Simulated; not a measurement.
# Br4F12, a composed functional: a self-consistent calculation at fixed positions

Program: an electronic-structure code (development build), plane waves with its own PAW datasets. The cell is a known structure type with other elements put in, at an estimated volume. It was generated, and needn't be a real material.

## Input

Lengths are in Å, energies in eV and positions fractional. Keys for the starting density, mixing and convergence are left out.

```yaml
crystal:
  lattice:
    - [9.064422, 0.0, 0.0]
    - [0.0, 6.258768, 0.0]
    - [0.0, 0.0, 4.64526]
  atoms:
    - { symbol: Br, position: [0.1582, 0.25, 0.379] }
    - { symbol: Br, position: [0.3418, 0.75, 0.879] }
    - { symbol: Br, position: [0.6582, 0.25, 0.121] }
    - { symbol: Br, position: [0.8418, 0.75, 0.621] }
    - { symbol: F, position: [0.0422, 0.25, 0.101] }
    - { symbol: F, position: [0.4578, 0.75, 0.601] }
    - { symbol: F, position: [0.5422, 0.25, 0.399] }
    - { symbol: F, position: [0.9578, 0.75, 0.899] }
    - { symbol: F, position: [0.1517, 0.5315, 0.3634] }
    - { symbol: F, position: [0.3483, 0.4685, 0.8634] }
    - { symbol: F, position: [0.6517, 0.9685, 0.1366] }
    - { symbol: F, position: [0.8483, 0.0315, 0.6366] }
    - { symbol: F, position: [0.8483, 0.4685, 0.6366] }
    - { symbol: F, position: [0.6517, 0.5315, 0.1366] }
    - { symbol: F, position: [0.3483, 0.0315, 0.8634] }
    - { symbol: F, position: [0.1517, 0.9685, 0.3634] }
kpoints:
  mp_grid: { grid: [2, 3, 4], shift: [0.0, 0.5, 0.0] }
magnetization:
  spin_polarized: false
scf:
  occupations: { method: fermi_dirac }
  lower_state_search: "off"
hamiltonian:
  pseudopotentials: { kind: paw }
  xc: { exchange: { rpw86: 0.41, b88: 0.59 }, correlation: pbe }
basis:
  ecutwfc: 420
```

## Result

- Free energy: -20939.8920 eV per cell, -1308.7433 eV per atom (its zero depends on the PAW datasets)
- Energy extrapolated to zero smearing: -20939.8920 eV per cell
- Valence electrons: 112
- k-points at the start of the run: 12
- Spin: not polarised

Electrons near each atom are the smooth valence density's integral over a sphere (radii in Å: Br 1.40, F 0.96). The spheres may overlap, only waves up to 11 Å⁻¹ are summed, and the values aren't ionic charges.

| Atom | Electrons |
|---|---|
| Br 1 | 7.61 |
| Br 2 | 7.61 |
| Br 3 | 7.61 |
| Br 4 | 7.61 |
| F 5 | 6.76 |
| F 6 | 6.76 |
| F 7 | 6.76 |
| F 8 | 6.76 |
| F 9 | 6.74 |
| F 10 | 6.74 |
| F 11 | 6.74 |
| F 12 | 6.74 |
| F 13 | 6.74 |
| F 14 | 6.74 |
| F 15 | 6.74 |
| F 16 | 6.74 |

Long-wave Fourier components of the smooth valence density, as its integral over the cell times exp(-iG·r), in electrons:

| h k l | d, Å | Re | Im |
|---|---|---|---|
| 2 0 0 | 4.532 | -2.05 | 0.00 |
| 1 0 1 | 4.134 | -6.13 | 0.00 |
| 1 0 -1 | 4.134 | -6.13 | 0.00 |
| 0 1 1 | 3.730 | -16.6 | 0.00 |
| 0 1 -1 | 3.730 | 16.6 | 0.00 |
| 2 1 0 | 3.671 | -15.6 | 0.00 |
| 2 -1 0 | 3.671 | 15.6 | 0.00 |
| 1 1 1 | 3.450 | -1.90 | 0.00 |
| 1 1 -1 | 3.450 | -1.90 | 0.00 |
| 1 -1 1 | 3.450 | 1.90 | 0.00 |
| 1 -1 -1 | 3.450 | 1.90 | 0.00 |
| 2 0 1 | 3.244 | -45.7 | 0.00 |
| 2 0 -1 | 3.244 | 45.7 | 0.00 |
| 0 2 0 | 3.129 | 7.75 | 0.00 |

This state isn't known to be the ground state.
